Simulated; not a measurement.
# SSi3Ga4, BLYP: a self-consistent calculation at fixed positions

Program: an electronic-structure code (development build), plane waves with its own PAW datasets. The cell is a known structure type with other elements put in, at an estimated volume. It was generated, and needn't be a real material.

## Input

Lengths are in Å, energies in eV and positions fractional. Keys for the starting density, mixing and convergence are left out.

```yaml
crystal:
  lattice:
    - [0.0, 5.351447, 0.0]
    - [5.351447, 0.0, 0.0]
    - [2.675723, 2.675723, -5.367211]
  atoms:
    - { symbol: S, position: [0.0, 0.0, 0.0] }
    - { symbol: Si, position: [0.5, 0.5, 0.0] }
    - { symbol: Ga, position: [0.6386, 0.1242, 0.2372] }
    - { symbol: Ga, position: [0.8758, 0.8758, 0.7628] }
    - { symbol: Ga, position: [0.1242, 0.6386, 0.2372] }
    - { symbol: Ga, position: [0.3614, 0.3614, 0.7628] }
    - { symbol: Si, position: [0.25, 0.75, 0.5] }
    - { symbol: Si, position: [0.75, 0.25, 0.5] }
kpoints:
  mp_grid: { grid: [4, 4, 4], shift: [0.0, 0.0, 0.5] }
magnetization:
  spin_polarized: false
scf:
  occupations: { method: fermi_dirac }
  lower_state_search: "off"
hamiltonian:
  pseudopotentials: { kind: paw }
  xc: blyp
basis:
  ecutwfc: 420
```

## Result

- Free energy: -17994.9016 eV per cell, -2249.3627 eV per atom (its zero depends on the PAW datasets)
- Energy extrapolated to zero smearing: -17994.8385 eV per cell
- Valence electrons: 70
- k-points at the start of the run: 11
- Spin: not polarised

Electrons near each atom are the smooth valence density's integral over a sphere (radii in Å: S 1.32, Si 1.40, Ga 1.40). The spheres may overlap, only waves up to 11 Å⁻¹ are summed, and the values aren't ionic charges.

| Atom | Electrons |
|---|---|
| S 1 | 5.65 |
| Si 2 | 3.57 |
| Ga 3 | 12.51 |
| Ga 4 | 12.51 |
| Ga 5 | 12.51 |
| Ga 6 | 12.51 |
| Si 7 | 3.46 |
| Si 8 | 3.46 |

Long-wave Fourier components of the smooth valence density, as its integral over the cell times exp(-iG·r), in electrons:

| h k l | d, Å | Re | Im |
|---|---|---|---|
| 0 0 1 | 5.367 | 5.45 | 0.00 |
| 0 1 0 | 4.789 | 3.22 | 0.00 |
| 0 1 1 | 4.789 | 3.22 | 0.00 |
| 1 0 0 | 4.789 | 3.22 | 0.00 |
| 1 0 1 | 4.789 | 3.22 | 0.00 |
| 1 1 1 | 3.784 | 1.75 | 0.00 |
| 1 -1 0 | 3.784 | 1.75 | 0.00 |
| 1 1 0 | 3.093 | 6.46 | 36.9 |
| 1 1 2 | 3.093 | 6.46 | -36.9 |
| 1 -1 1 | 3.093 | 6.46 | 36.9 |
| 1 -1 -1 | 3.093 | 6.46 | -36.9 |
| 0 1 2 | 2.974 | 0.44 | 0.00 |
| 0 1 -1 | 2.974 | 0.44 | 0.00 |
| 1 0 2 | 2.974 | 0.44 | 0.00 |

This state isn't known to be the ground state.
